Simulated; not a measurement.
# Na2O3Rh2, r2SCAN: a self-consistent calculation at fixed positions

Program: an electronic-structure code (development build), plane waves with its own PAW datasets. The cell is a crystal's, with a point defect. It was generated, and needn't be a real material.

## Input

Lengths are in Å, energies in eV and positions fractional. Keys for the starting density, mixing and convergence are left out.

```yaml
crystal:
  lattice:
    - [4.723257, 2.725383, 0.1095]
    - [-1.602347, 2.773755, 0.005845]
    - [0.100577, -1.77982, 5.178936]
  atoms:
    - { symbol: Na, position: [0.961999, 0.025549, 0.086223] }
    - { symbol: Na, position: [0.519062, 0.439082, 0.036714] }
    - { symbol: O, position: [0.143106, 0.418008, 0.757052] }
    - { symbol: O, position: [0.6033, 0.737151, 0.689536] }
    - { symbol: O, position: [0.859223, 0.784247, 0.32321] }
    - { symbol: Rh, position: [0.210543, 0.666926, 0.479] }
    - { symbol: Rh, position: [0.751043, 0.378651, 0.507206] }
kpoints:
  mp_grid: { grid: [4, 6, 4], shift: [0.5, 0.0, 0.5] }
magnetization:
  spin_polarized: false
scf:
  occupations: { method: fermi_dirac }
  lower_state_search: "off"
hamiltonian:
  pseudopotentials: { kind: paw }
  xc: r2scan
basis:
  ecutwfc: 500
```

## Result

- Free energy: -17507.3530 eV per cell, -2501.0504 eV per atom (its zero depends on the PAW datasets)
- Energy extrapolated to zero smearing: -17507.2727 eV per cell
- Valence electrons: 70
- k-points at the start of the run: 48
- Spin: not polarised

Electrons near each atom are the smooth valence density's integral over a sphere (radii in Å: Na 1.40, O 0.95, Rh 1.40). The spheres may overlap, only waves up to 11 Å⁻¹ are summed, and the values aren't ionic charges.

| Atom | Electrons |
|---|---|
| Na 1 | 8.94 |
| Na 2 | 8.41 |
| O 3 | 5.57 |
| O 4 | 5.97 |
| O 5 | 5.81 |
| Rh 6 | 16.20 |
| Rh 7 | 17.50 |

Long-wave Fourier components of the smooth valence density, as its integral over the cell times exp(-iG·r), in electrons:

| h k l | d, Å | Re | Im |
|---|---|---|---|
| 1 0 0 | 5.406 | 6.07 | 6.36 |
| 0 0 1 | 5.197 | -18.3 | -1.54 |
| 1 0 -1 | 4.024 | -7.58 | 4.69 |
| 1 0 1 | 3.519 | -0.16 | -6.63 |
| 0 1 0 | 3.064 | -16.2 | 4.89 |
| 0 1 -1 | 3.058 | 9.86 | -2.12 |
| 1 -1 0 | 2.712 | 1.22 | 0.27 |
| 1 1 -1 | 2.708 | -6.83 | 11.2 |
| 2 0 0 | 2.703 | -7.04 | -7.06 |
| 1 1 0 | 2.622 | 17.0 | 3.21 |
| 1 -1 1 | 2.618 | 16.1 | -1.46 |
| 0 0 2 | 2.599 | 17.2 | -5.69 |
| 2 0 -1 | 2.541 | 16.3 | 7.41 |
| 1 0 -2 | 2.474 | -6.32 | -0.85 |

This state isn't known to be the ground state.
